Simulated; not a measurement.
# O3PbTi, LC-ωPBE: a self-consistent calculation at fixed positions

Program: an electronic-structure code (development build), plane waves with its own PAW datasets. The cell matches entry 1521255 of the Crystallography Open Database, at 1.000 times its volume per atom.

## Input

Lengths are in Å, energies in eV and positions fractional. Keys for the starting density, mixing and convergence are left out.

```yaml
crystal:
  lattice:
    - [3.9039, 0.0, 0.0]
    - [0.0, 3.9039, 0.0]
    - [0.0, 0.0, 4.1348]
  atoms:
    - { symbol: O, position: [0.5, 0.0, 0.613], spin: 0.0 }
    - { symbol: O, position: [0.0, 0.5, 0.613], spin: 0.0 }
    - { symbol: O, position: [0.5, 0.5, 0.1339], spin: 0.0 }
    - { symbol: Pb, position: [0.0, 0.0, 0.0], spin: 0.0 }
    - { symbol: Ti, position: [0.5, 0.5, 0.5281], spin: 1.0 }
kpoints:
  mp_grid: { grid: [3, 3, 3], shift: [0, 0, 0] }
magnetization:
  spin_polarized: true
scf:
  occupations: { method: gaussian, width: 0.0396 }
hamiltonian:
  pseudopotentials: { kind: paw }
  xc: lc_wpbe
basis:
  ecutwfc: 420
```

## Result

The hybrid ran on the mesh above. Its free energy and density were then corrected to a 5×5×4 mesh, by adding the change that a PBE run showed between the two meshes.

- Free energy: -16104.3757 eV per cell, -3220.8751 eV per atom (its zero depends on the PAW datasets)
- Valence electrons: 44
- k-points at the start of the run: 6
- Spin: collinear, with every site's spin moment under 0.01 μB

Electrons near each atom are the smooth valence density's integral over a sphere (radii in Å: O 0.95, Pb 1.40, Ti 1.40). The spheres may overlap, only waves up to 11 Å⁻¹ are summed, and the values aren't ionic charges.

| Atom | Electrons |
|---|---|
| O 1 | 5.76 |
| O 2 | 5.76 |
| O 3 | 5.84 |
| Pb 4 | 11.77 |
| Ti 5 | 12.43 |

Long-wave Fourier components of the smooth valence density, as its integral over the cell times exp(-iG·r), in electrons:

| h k l | d, Å | Re | Im |
|---|---|---|---|
| 0 0 1 | 4.135 | -3.51 | 4.41 |
| 0 1 0 | 3.904 | -4.30 | 0.00 |
| 1 0 0 | 3.904 | -4.30 | 0.00 |
| 0 1 1 | 2.839 | 10.8 | 2.04 |
| 0 1 -1 | 2.839 | 10.8 | -2.04 |
| 1 0 1 | 2.839 | 10.8 | 2.04 |
| 1 0 -1 | 2.839 | 10.8 | -2.04 |
| 1 1 0 | 2.760 | 9.13 | 0.00 |
| 1 -1 0 | 2.760 | 9.13 | 0.00 |
| 1 1 1 | 2.296 | 7.80 | -6.54 |
| 1 1 -1 | 2.296 | 7.80 | 6.54 |
| 1 -1 1 | 2.296 | 7.80 | -6.54 |
| 1 -1 -1 | 2.296 | 7.80 | 6.54 |
| 0 0 2 | 2.067 | 9.70 | -11.2 |

This state isn't known to be the ground state. A hybrid can settle in a wrong state on a partly filled d or f shell, so these values are doubtful.
